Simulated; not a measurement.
# CoFe, PBEsol with spin-orbit coupling: a self-consistent calculation at fixed positions

Program: an electronic-structure code (development build), plane waves with its own PAW datasets. The cell is a known structure type with other elements put in, at an estimated volume. It was generated, and needn't be a real material.

## Input

Lengths are in Å, energies in eV and positions fractional. Keys for the starting density, mixing and convergence are left out.

```yaml
crystal:
  lattice:
    - [2.5756099, 0.0, 0.0]
    - [0.0, 2.5756099, 0.0]
    - [0.0, 0.0, 3.64246246]
  atoms:
    - { symbol: Co, position: [0.0, 0.0, 0.0], spin: 2.23, spin_axis: [0.65085, 0.00051, 0.75921] }
    - { symbol: Fe, position: [0.5, 0.5, 0.5], spin: 2.98, spin_axis: [0.32337, -0.14101, -0.93571] }
kpoints:
  mp_grid: { grid: [7, 7, 5], shift: [0.5, 0.5, 0.0] }
magnetization:
  noncollinear: true
  spin_orbit: true
scf:
  occupations: { method: fermi_dirac }
hamiltonian:
  pseudopotentials: { kind: paw_fr }
  xc: pbesol
basis:
  ecutwfc: 420
```

## Result

The moments were held by a constraint that the input above leaves out: spin_locking {"lock_directions": true}.

- Free energy: -9541.8092 eV per cell, -4770.9046 eV per atom (its zero depends on the PAW datasets)
- Energy extrapolated to zero smearing: -9541.7458 eV per cell
- Valence electrons: 33
- k-points at the start of the run: 123
- Spin: spinor wavefunctions
- Total spin moment of the cell: about (0.8, -0.3, -2.3) μB

Electrons near each atom are the smooth valence density's integral over a sphere (radii in Å: Co 1.39, Fe 1.40). The spheres may overlap, only waves up to 11 Å⁻¹ are summed, and the values aren't ionic charges. The spin moments are the program's own, under a smooth weight round each atom that overlaps its neighbours', so an atom can show some of a neighbour's spin and they needn't add up to the total.

| Atom | Electrons | Spin moment (x, y, z), μB |
|---|---|---|
| Co 1 | 16.82 | 0.01, -0.01, -0.03 |
| Fe 2 | 15.83 | 0.77, -0.34, -2.23 |

Long-wave Fourier components of the smooth valence density, as its integral over the cell times exp(-iG·r), in electrons:

| h k l | d, Å | Re | Im |
|---|---|---|---|
| 0 0 1 | 3.643 | 1.16 | 0.00 |
| 0 1 0 | 2.576 | 1.21 | 0.00 |
| 1 0 0 | 2.576 | 1.21 | 0.00 |
| 0 1 1 | 2.103 | 18.7 | 0.00 |
| 0 1 -1 | 2.103 | 18.7 | 0.00 |
| 1 0 1 | 2.103 | 18.7 | 0.00 |
| 1 0 -1 | 2.103 | 18.7 | 0.00 |
| 0 0 2 | 1.821 | 16.3 | 0.00 |
| 1 1 0 | 1.821 | 16.3 | 0.00 |
| 1 -1 0 | 1.821 | 16.3 | 0.00 |
| 1 1 1 | 1.629 | 1.16 | 0.00 |
| 1 1 -1 | 1.629 | 1.16 | 0.00 |
| 1 -1 1 | 1.629 | 1.16 | 0.00 |
| 1 -1 -1 | 1.629 | 1.16 | 0.00 |
